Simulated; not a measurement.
# Cd8Ge4, PBE: a self-consistent calculation at fixed positions

Program: an electronic-structure code (development build), plane waves with its own PAW datasets. The cell is a known structure type with other elements put in, at an estimated volume. It was generated, and needn't be a real material.

## Input

Lengths are in Å, energies in eV and positions fractional. Keys for the starting density, mixing and convergence are left out.

```yaml
crystal:
  lattice:
    - [6.380864, 0.0, 0.0]
    - [0.0, 6.907824, 0.0]
    - [-0.969073, 0.0, 6.515322]
  atoms:
    - { symbol: Cd, position: [0.401, 0.109, 0.216] }
    - { symbol: Cd, position: [0.599, 0.609, 0.284] }
    - { symbol: Cd, position: [0.599, 0.891, 0.784] }
    - { symbol: Cd, position: [0.401, 0.391, 0.716] }
    - { symbol: Ge, position: [0.214, 0.447, 0.305] }
    - { symbol: Ge, position: [0.786, 0.947, 0.195] }
    - { symbol: Ge, position: [0.786, 0.553, 0.695] }
    - { symbol: Ge, position: [0.214, 0.053, 0.805] }
    - { symbol: Cd, position: [0.923, 0.27, 0.005] }
    - { symbol: Cd, position: [0.077, 0.77, 0.495] }
    - { symbol: Cd, position: [0.077, 0.73, 0.995] }
    - { symbol: Cd, position: [0.923, 0.23, 0.505] }
kpoints:
  mp_grid: { grid: [3, 3, 3], shift: [0.0, 0.5, 0.5] }
magnetization:
  spin_polarized: false
scf:
  occupations: { method: fermi_dirac }
  lower_state_search: "off"
hamiltonian:
  pseudopotentials: { kind: paw }
  xc: pbe
basis:
  ecutwfc: 420
```

## Result

- Free energy: -83213.3832 eV per cell, -6934.4486 eV per atom (its zero depends on the PAW datasets)
- Energy extrapolated to zero smearing: -83213.3309 eV per cell
- Valence electrons: 216
- k-points at the start of the run: 10
- Spin: not polarised

Electrons near each atom are the smooth valence density's integral over a sphere (radii in Å: Cd 1.40, Ge 1.40). The spheres may overlap, only waves up to 11 Å⁻¹ are summed, and the values aren't ionic charges.

| Atom | Electrons |
|---|---|
| Cd 1 | 18.70 |
| Cd 2 | 18.70 |
| Cd 3 | 18.70 |
| Cd 4 | 18.70 |
| Ge 5 | 12.90 |
| Ge 6 | 12.90 |
| Ge 7 | 12.90 |
| Ge 8 | 12.90 |
| Cd 9 | 18.70 |
| Cd 10 | 18.70 |
| Cd 11 | 18.70 |
| Cd 12 | 18.70 |

Long-wave Fourier components of the smooth valence density, as its integral over the cell times exp(-iG·r), in electrons:

| h k l | d, Å | Re | Im |
|---|---|---|---|
| 1 0 0 | 6.311 | 16.6 | 0.00 |
| 0 1 1 | 4.740 | 17.8 | 0.00 |
| 0 1 -1 | 4.740 | 17.8 | 0.00 |
| 1 1 0 | 4.660 | -8.81 | 0.00 |
| 1 -1 0 | 4.660 | 8.81 | 0.00 |
| 1 1 -1 | 4.001 | -23.0 | 0.00 |
| 1 -1 -1 | 4.001 | -23.0 | 0.00 |
| 1 1 1 | 3.609 | -1.16 | 0.00 |
| 1 -1 1 | 3.609 | -1.16 | 0.00 |
| 0 2 0 | 3.454 | -12.2 | 0.00 |
| 0 0 2 | 3.258 | -26.2 | 0.00 |
| 2 0 0 | 3.156 | 13.7 | 0.00 |
| 1 0 -2 | 3.086 | 69.5 | 0.00 |
| 0 2 1 | 3.052 | -29.0 | 0.00 |

This state isn't known to be the ground state.
